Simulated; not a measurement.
# Li8Fe4Br4, revPBE: a self-consistent calculation at fixed positions

Program: an electronic-structure code (development build), plane waves with its own PAW datasets. The cell is a known structure type with other elements put in, at an estimated volume. It was generated, and needn't be a real material.

## Input

Lengths are in Å, energies in eV and positions fractional. Keys for the starting density, mixing and convergence are left out.

```yaml
crystal:
  lattice:
    - [6.011686, 0.0, 0.0]
    - [7.0e-05, 6.011686, 0.0]
    - [3.5e-05, 3.5e-05, 7.908504]
  atoms:
    - { symbol: Li, position: [0.7501, 0.2501, 0.66262] }
    - { symbol: Li, position: [0.2499, 0.7499, 0.66262] }
    - { symbol: Li, position: [0.2501, 0.2499, 0.66261] }
    - { symbol: Li, position: [0.7499, 0.7501, 0.66261] }
    - { symbol: Li, position: [0.2501, 0.7501, 0.16262] }
    - { symbol: Li, position: [0.7499, 0.2499, 0.16261] }
    - { symbol: Li, position: [0.7501, 0.7499, 0.16261] }
    - { symbol: Li, position: [0.2499, 0.2501, 0.16261] }
    - { symbol: Fe, position: [0.0, 0.0, 0.50689] }
    - { symbol: Fe, position: [0.5, 0.5, 0.50689] }
    - { symbol: Fe, position: [0.5, 0.5, 0.00689] }
    - { symbol: Fe, position: [0.0, 0.0, 0.00689] }
    - { symbol: Br, position: [0.0, 0.5, 0.258] }
    - { symbol: Br, position: [0.5, 0.0, 0.258] }
    - { symbol: Br, position: [0.5, 0.0, 0.758] }
    - { symbol: Br, position: [0.0, 0.5, 0.758] }
kpoints:
  mp_grid: { grid: [3, 3, 3], shift: [0.0, 0.0, 0.5] }
magnetization:
  spin_polarized: false
scf:
  occupations: { method: fermi_dirac }
  lower_state_search: "off"
hamiltonian:
  pseudopotentials: { kind: paw }
  xc: revpbe
basis:
  ecutwfc: 420
```

## Result

- Free energy: -30715.9141 eV per cell, -1919.7446 eV per atom (its zero depends on the PAW datasets)
- Energy extrapolated to zero smearing: -30715.0319 eV per cell
- Valence electrons: 116
- k-points at the start of the run: 10
- Spin: not polarised

Electrons near each atom are the smooth valence density's integral over a sphere (radii in Å: Li 1.40, Fe 1.40, Br 1.40). The spheres may overlap, only waves up to 11 Å⁻¹ are summed, and the values aren't ionic charges.

| Atom | Electrons |
|---|---|
| Li 1 | 3.27 |
| Li 2 | 3.27 |
| Li 3 | 3.27 |
| Li 4 | 3.27 |
| Li 5 | 3.27 |
| Li 6 | 3.27 |
| Li 7 | 3.27 |
| Li 8 | 3.27 |
| Fe 9 | 15.15 |
| Fe 10 | 15.15 |
| Fe 11 | 15.15 |
| Fe 12 | 15.15 |
| Br 13 | 6.22 |
| Br 14 | 6.22 |
| Br 15 | 6.22 |
| Br 16 | 6.22 |

Long-wave Fourier components of the smooth valence density, as its integral over the cell times exp(-iG·r), in electrons:

| h k l | d, Å | Re | Im |
|---|---|---|---|
| 1 1 0 | 4.251 | 35.3 | 0.00 |
| 1 -1 0 | 4.251 | 35.3 | 0.00 |
| 0 0 2 | 3.954 | 27.3 | -18.7 |
| 0 2 0 | 3.006 | 42.6 | 0.00 |
| 2 0 0 | 3.006 | 42.6 | 0.00 |
| 1 1 2 | 2.895 | 55.3 | -5.23 |
| 1 1 -2 | 2.895 | 55.3 | 5.23 |
| 1 -1 2 | 2.895 | 55.3 | -5.23 |
| 1 -1 -2 | 2.895 | 55.3 | 5.23 |
| 0 2 2 | 2.393 | 38.7 | 8.75 |
| 2 0 2 | 2.393 | 38.7 | 8.75 |
| 0 2 -2 | 2.393 | 38.7 | -8.75 |
| 2 0 -2 | 2.393 | 38.7 | -8.75 |

This state isn't known to be the ground state.
